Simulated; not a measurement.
# C4La2B4, PBE: a self-consistent calculation at fixed positions

Program: an electronic-structure code (development build), plane waves with its own PAW datasets. The cell is disordered. It was generated, and needn't be a real material.

## Input

Lengths are in Å, energies in eV and positions fractional. Keys for the starting density, mixing and convergence are left out.

```yaml
crystal:
  lattice:
    - [4.697087, -0.295344, 0.403819]
    - [0.169827, 5.199527, -1.003832]
    - [-0.244415, 1.323421, 4.642999]
  atoms:
    - { symbol: C, position: [0.990034, 0.116508, 0.960609] }
    - { symbol: C, position: [0.157078, 0.511846, 0.426124] }
    - { symbol: C, position: [0.074084, 0.85069, 0.793324] }
    - { symbol: C, position: [0.864826, 0.348051, 0.712069] }
    - { symbol: La, position: [0.571985, 0.281752, 0.223198] }
    - { symbol: La, position: [0.569954, 0.745219, 0.656852] }
    - { symbol: B, position: [0.094969, 0.442744, 0.010294] }
    - { symbol: B, position: [0.189776, 0.198425, 0.625148] }
    - { symbol: B, position: [0.302074, 0.854706, 0.130095] }
    - { symbol: B, position: [0.915638, 0.847901, 0.222407] }
kpoints:
  mp_grid: { grid: [4, 4, 4], shift: [0.5, 0.0, 0.5] }
magnetization:
  spin_polarized: false
scf:
  occupations: { method: fermi_dirac }
  lower_state_search: "off"
hamiltonian:
  pseudopotentials: { kind: paw }
  xc: pbe
basis:
  ecutwfc: 420
```

## Result

- Free energy: -14114.4513 eV per cell, -1411.4451 eV per atom (its zero depends on the PAW datasets)
- Energy extrapolated to zero smearing: -14114.3881 eV per cell
- Valence electrons: 50
- k-points at the start of the run: 32
- Spin: not polarised

Electrons near each atom are the smooth valence density's integral over a sphere (radii in Å: C 1.06, La 1.40, B 1.15). The spheres may overlap, only waves up to 11 Å⁻¹ are summed, and the values aren't ionic charges.

| Atom | Electrons |
|---|---|
| C 1 | 3.93 |
| C 2 | 3.49 |
| C 3 | 3.67 |
| C 4 | 3.73 |
| La 5 | 8.44 |
| La 6 | 8.43 |
| B 7 | 2.68 |
| B 8 | 2.80 |
| B 9 | 2.67 |
| B 10 | 2.64 |

Long-wave Fourier components of the smooth valence density, as its integral over the cell times exp(-iG·r), in electrons:

| h k l | d, Å | Re | Im |
|---|---|---|---|
| 0 1 0 | 5.273 | -1.22 | -1.06 |
| 0 0 1 | 4.816 | 0.01 | 2.09 |
| 1 0 0 | 4.718 | 0.77 | 0.41 |
| 0 1 1 | 3.719 | -1.83 | -1.83 |
| 1 -1 0 | 3.601 | -0.34 | 1.42 |
| 1 1 0 | 3.437 | 2.99 | -1.64 |
| 0 1 -1 | 3.413 | 9.03 | -3.96 |
| 1 0 1 | 3.402 | 3.08 | 3.67 |
| 1 0 -1 | 3.339 | 4.55 | -3.96 |
| 1 -1 -1 | 2.947 | 4.79 | -4.63 |
| 1 1 1 | 2.894 | 13.3 | -0.85 |
| 1 -1 1 | 2.825 | -4.45 | -0.22 |
| 1 1 -1 | 2.710 | -4.35 | 1.28 |
| 0 2 0 | 2.637 | -5.89 | 4.77 |

This state isn't known to be the ground state.
